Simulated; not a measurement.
# Rb2I6Pt, r2SCANh: a self-consistent calculation at fixed positions

Program: an electronic-structure code (development build), plane waves with its own PAW datasets. The cell is strained, with displaced atoms. It was generated, and needn't be a real material.

## Input

Lengths are in Å, energies in eV and positions fractional. Keys for the starting density, mixing and convergence are left out.

```yaml
crystal:
  lattice:
    - [-0.005122, 5.736988, 5.672091]
    - [5.691463, -0.021519, 5.688487]
    - [5.66029, 5.722211, 0.009654]
  atoms:
    - { symbol: Rb, position: [0.225508, 0.261159, 0.270361] }
    - { symbol: Rb, position: [0.72724, 0.750982, 0.766666] }
    - { symbol: I, position: [0.241189, 0.260189, 0.752148] }
    - { symbol: I, position: [0.766623, 0.74707, 0.269844] }
    - { symbol: I, position: [0.747003, 0.255896, 0.239816] }
    - { symbol: I, position: [0.205029, 0.751976, 0.773277] }
    - { symbol: I, position: [0.22922, 0.763811, 0.237365] }
    - { symbol: I, position: [0.774357, 0.222457, 0.790598] }
    - { symbol: Pt, position: [0.002759, 0.996478, 0.006854] }
kpoints:
  mp_grid: { grid: [2, 2, 2], shift: [0, 0, 0] }
magnetization:
  spin_polarized: false
scf:
  occupations: { method: fermi_dirac, width: 0.0556 }
hamiltonian:
  pseudopotentials: { kind: paw }
  xc: r2scanh
basis:
  ecutwfc: 500
```

## Result

The hybrid ran on the mesh above. Its free energy and density were then corrected to a 3×3×3 mesh, by adding the change that an r2SCAN run showed between the two meshes.

- Free energy: -64267.5565 eV per cell, -7140.8396 eV per atom (its zero depends on the PAW datasets)
- Valence electrons: 138
- k-points at the start of the run: 8
- Spin: not polarised

Electrons near each atom are the smooth valence density's integral over a sphere (radii in Å: Rb 1.40, I 1.40, Pt 1.40). The spheres may overlap, only waves up to 11 Å⁻¹ are summed, and the values aren't ionic charges.

| Atom | Electrons |
|---|---|
| Rb 1 | 7.43 |
| Rb 2 | 7.43 |
| I 3 | 15.06 |
| I 4 | 15.06 |
| I 5 | 15.07 |
| I 6 | 15.08 |
| I 7 | 15.13 |
| I 8 | 15.16 |
| Pt 9 | 16.92 |

Long-wave Fourier components of the smooth valence density, as the integral over the cell of the density times exp(-iG·r), in electrons:

| h k l | d, Å | Re | Im |
|---|---|---|---|
| 0 1 0 | 6.606 | 17.8 | 0.55 |
| 1 0 0 | 6.580 | 26.6 | 0.22 |
| 1 1 1 | 6.573 | 23.5 | -1.37 |
| 0 0 1 | 6.558 | 22.3 | -1.13 |
| 1 0 1 | 5.740 | 31.3 | 1.84 |
| 0 1 1 | 5.678 | 30.6 | -0.23 |
| 1 1 0 | 5.675 | 30.0 | 4.43 |
| 1 -1 0 | 4.050 | 0.39 | -1.52 |
| 0 1 -1 | 4.038 | 0.46 | -2.13 |
| 2 1 1 | 4.034 | 0.08 | 11.6 |
| 1 1 2 | 4.024 | 0.23 | -4.68 |
| 1 2 1 | 4.023 | -0.42 | 0.94 |
| 1 0 -1 | 4.005 | 0.02 | -0.58 |
| 1 -1 1 | 3.463 | -0.78 | 0.74 |

This state isn't known to be the ground state.
